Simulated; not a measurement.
# PbS, PBE with spin-orbit coupling: a self-consistent calculation at fixed positions

Program: an electronic-structure code (development build), plane waves with its own PAW datasets. The cell matches entry 9008694 of the Crystallography Open Database, at 1.009 times its volume per atom.

## Input

Lengths are in Å, energies in eV and positions fractional. Keys for the starting density, mixing and convergence are left out.

```yaml
crystal:
  lattice:
    - [0.0, 2.97717988, 2.97717988]
    - [2.97717988, 0.0, 2.97717988]
    - [2.97717988, 2.97717988, 0.0]
  atoms:
    - { symbol: Pb, position: [0.0, 0.0, 0.0] }
    - { symbol: S, position: [0.5, 0.5, 0.5] }
kpoints:
  mp_grid: { grid: [5, 5, 5], shift: [0.0, 0.0, 0.0] }
magnetization:
  noncollinear: true
  spin_orbit: true
scf:
  occupations: { method: fermi_dirac }
hamiltonian:
  pseudopotentials: { kind: paw_fr }
  xc: pbe
basis:
  ecutwfc: 420
```

## Result

- Free energy: -12848.0535 eV per cell, -6424.0268 eV per atom (its zero depends on the PAW datasets)
- Energy extrapolated to zero smearing: -12848.0528 eV per cell
- Valence electrons: 20
- k-points at the start of the run: 10
- Spin: spinor wavefunctions, with every site's spin moment under 0.01 μB

Electrons near each atom are the smooth valence density's integral over a sphere (radii in Å: Pb 1.40, S 1.32). The spheres may overlap, only waves up to 11 Å⁻¹ are summed, and the values aren't ionic charges.

| Atom | Electrons |
|---|---|
| Pb 1 | 11.88 |
| S 2 | 5.22 |

Long-wave Fourier components of the smooth valence density, as its integral over the cell times exp(-iG·r), in electrons:

| h k l | d, Å | Re | Im |
|---|---|---|---|
| 0 0 1 | 3.438 | 5.20 | 0.00 |
| 0 1 0 | 3.438 | 5.20 | 0.00 |
| 1 0 0 | 3.438 | 5.20 | 0.00 |
| 1 1 1 | 3.438 | 5.20 | 0.00 |
| 0 1 1 | 2.977 | 10.0 | 0.00 |
| 1 0 1 | 2.977 | 10.0 | 0.00 |
| 1 1 0 | 2.977 | 10.0 | 0.00 |
| 1 2 1 | 2.105 | 5.65 | 0.00 |
| 2 1 1 | 2.105 | 5.65 | 0.00 |
| 0 1 -1 | 2.105 | 5.65 | 0.00 |
| 1 0 -1 | 2.105 | 5.65 | 0.00 |
| 1 1 2 | 2.105 | 5.65 | 0.00 |
| 1 -1 0 | 2.105 | 5.65 | 0.00 |
| 0 1 2 | 1.795 | 3.10 | 0.00 |

This state isn't known to be the ground state.
